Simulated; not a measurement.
# Mg12Pd4, r2SCAN: a self-consistent calculation at fixed positions

Program: an electronic-structure code (development build), plane waves with its own PAW datasets. The cell is a slab in vacuum. It was generated, and needn't be a real material.

## Input

Lengths are in Å, energies in eV and positions fractional. Keys for the starting density, mixing and convergence are left out.

```yaml
crystal:
  lattice:
    - [8.416711, 0.0, 0.0]
    - [-0.017142, 4.429593, 0.0]
    - [0.0, 0.0, 23.89445252]
  atoms:
    - { symbol: Mg, position: [0.56717, 0.715265, 0.35746254] }
    - { symbol: Mg, position: [0.611818, 0.188431, 0.52486994] }
    - { symbol: Mg, position: [0.059798, 0.702826, 0.47791652] }
    - { symbol: Mg, position: [0.074589, 0.205834, 0.63361525] }
    - { symbol: Mg, position: [0.909631, 0.764114, 0.36145806] }
    - { symbol: Mg, position: [0.934126, 0.290064, 0.53169813] }
    - { symbol: Mg, position: [0.422401, 0.796321, 0.45604964] }
    - { symbol: Mg, position: [0.418873, 0.271533, 0.6442689] }
    - { symbol: Mg, position: [0.247726, 0.234113, 0.42264286] }
    - { symbol: Mg, position: [0.262731, 0.716238, 0.59027102] }
    - { symbol: Mg, position: [0.753457, 0.20462, 0.41683697] }
    - { symbol: Mg, position: [0.742678, 0.760266, 0.57841218] }
    - { symbol: Pd, position: [0.244935, 0.764513, 0.35573111] }
    - { symbol: Pd, position: [0.293945, 0.263145, 0.52156623] }
    - { symbol: Pd, position: [0.75971, 0.71845, 0.47692117] }
    - { symbol: Pd, position: [0.775623, 0.250775, 0.62662984] }
kpoints:
  mp_grid: { grid: [2, 4, 1], shift: [0.5, 0.5, 0.0] }
magnetization:
  spin_polarized: false
scf:
  occupations: { method: methfessel_paxton, width: 0.0165 }
  lower_state_search: "off"
hamiltonian:
  pseudopotentials: { kind: paw }
  xc: r2scan
efield:
  axis: 3
  dipole_correction: true
basis:
  ecutwfc: 500
```

## Result

- Free energy: -51057.0051 eV per cell, -3191.0628 eV per atom (its zero depends on the PAW datasets)
- Energy extrapolated to zero smearing: -51057.0045 eV per cell
- Valence electrons: 192
- k-points at the start of the run: 4
- Spin: not polarised

Electrons near each atom are the smooth valence density's integral over a sphere (radii in Å: Mg 1.40, Pd 1.40). The spheres may overlap, only waves up to 11 Å⁻¹ are summed, and the values aren't ionic charges.

| Atom | Electrons |
|---|---|
| Mg 1 | 8.85 |
| Mg 2 | 9.13 |
| Mg 3 | 9.06 |
| Mg 4 | 8.94 |
| Mg 5 | 8.84 |
| Mg 6 | 9.15 |
| Mg 7 | 9.03 |
| Mg 8 | 8.79 |
| Mg 9 | 9.13 |
| Mg 10 | 8.96 |
| Mg 11 | 9.04 |
| Mg 12 | 9.26 |
| Pd 13 | 17.21 |
| Pd 14 | 17.38 |
| Pd 15 | 17.51 |
| Pd 16 | 17.38 |

Long-wave Fourier components of the smooth valence density, as the integral over the cell of the density times exp(-iG·r), in electrons:

| h k l | d, Å | Re | Im |
|---|---|---|---|
| 0 0 1 | 23.895 | -158 | -1.74 |
| 0 0 2 | 11.947 | 77.5 | 0.30 |
| 1 0 0 | 8.417 | 0.26 | 2.53 |
| 0 0 3 | 7.965 | -2.35 | 3.42 |
| 1 0 1 | 7.939 | -9.82 | -2.05 |
| 1 0 -1 | 7.939 | 9.30 | -6.16 |
| 1 0 2 | 6.881 | 11.9 | 3.46 |
| 1 0 -2 | 6.881 | -12.0 | 10.1 |
| 0 0 4 | 5.974 | -27.9 | -4.97 |
| 1 0 3 | 5.785 | -4.38 | -3.39 |
| 1 0 -3 | 5.785 | 6.46 | -9.72 |
| 1 0 4 | 4.871 | -7.33 | 0.51 |
| 1 0 -4 | 4.871 | 2.85 | 3.62 |
| 0 0 5 | 4.779 | 10.2 | 1.03 |

This state isn't known to be the ground state.
